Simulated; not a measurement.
# NaTe2, a composed functional: a self-consistent calculation at fixed positions

Program: an electronic-structure code (development build), plane waves with its own PAW datasets. The cell is a known structure type with other elements put in, at an estimated volume. It was generated, and needn't be a real material.

## Input

Lengths are in Å, energies in eV and positions fractional. Keys for the starting density, mixing and convergence are left out.

```yaml
crystal:
  lattice:
    - [0.0, 3.534218, 3.534218]
    - [3.534218, 0.0, 3.534218]
    - [3.534218, 3.534218, 0.0]
  atoms:
    - { symbol: Na, position: [0.0, 0.0, 0.0] }
    - { symbol: Te, position: [0.25, 0.25, 0.25] }
    - { symbol: Te, position: [0.75, 0.75, 0.75] }
kpoints:
  mp_grid: { grid: [5, 5, 5], shift: [0.0, 0.0, 0.0] }
magnetization:
  spin_polarized: false
scf:
  occupations: { method: fermi_dirac }
  lower_state_search: "off"
hamiltonian:
  pseudopotentials: { kind: paw }
  xc:
    exchange: { pbe: { weight: 1.0, kappa: 0.826, mu: 0.116 } }
    correlation: pbesol
basis:
  ecutwfc: 420
```

## Result

- Free energy: -15264.4292 eV per cell, -5088.1431 eV per atom (its zero depends on the PAW datasets)
- Energy extrapolated to zero smearing: -15264.3976 eV per cell
- Valence electrons: 41
- k-points at the start of the run: 10
- Spin: not polarised

Electrons near each atom are the smooth valence density's integral over a sphere (radii in Å: Na 1.40, Te 1.40). The spheres may overlap, only waves up to 11 Å⁻¹ are summed, and the values aren't ionic charges.

| Atom | Electrons |
|---|---|
| Na 1 | 8.40 |
| Te 2 | 13.95 |
| Te 3 | 13.95 |

Long-wave Fourier components of the smooth valence density, as its integral over the cell times exp(-iG·r), in electrons:

| h k l | d, Å | Re | Im |
|---|---|---|---|
| 0 1 0 | 4.081 | 7.37 | 0.00 |
| 1 0 0 | 4.081 | 7.37 | 0.00 |
| 0 0 1 | 4.081 | 7.37 | 0.00 |
| 1 1 1 | 4.081 | 7.37 | 0.00 |
| 0 1 1 | 3.534 | -14.2 | 0.00 |
| 1 0 1 | 3.534 | -14.2 | 0.00 |
| 1 1 0 | 3.534 | -14.2 | 0.00 |
| 0 1 -1 | 2.499 | 21.7 | 0.00 |
| 1 0 -1 | 2.499 | 21.7 | 0.00 |
| 1 -1 0 | 2.499 | 21.7 | 0.00 |
| 1 2 1 | 2.499 | 21.7 | 0.00 |
| 2 1 1 | 2.499 | 21.7 | 0.00 |
| 1 1 2 | 2.499 | 21.7 | 0.00 |
| 0 2 1 | 2.131 | 5.53 | 0.00 |

This state isn't known to be the ground state.
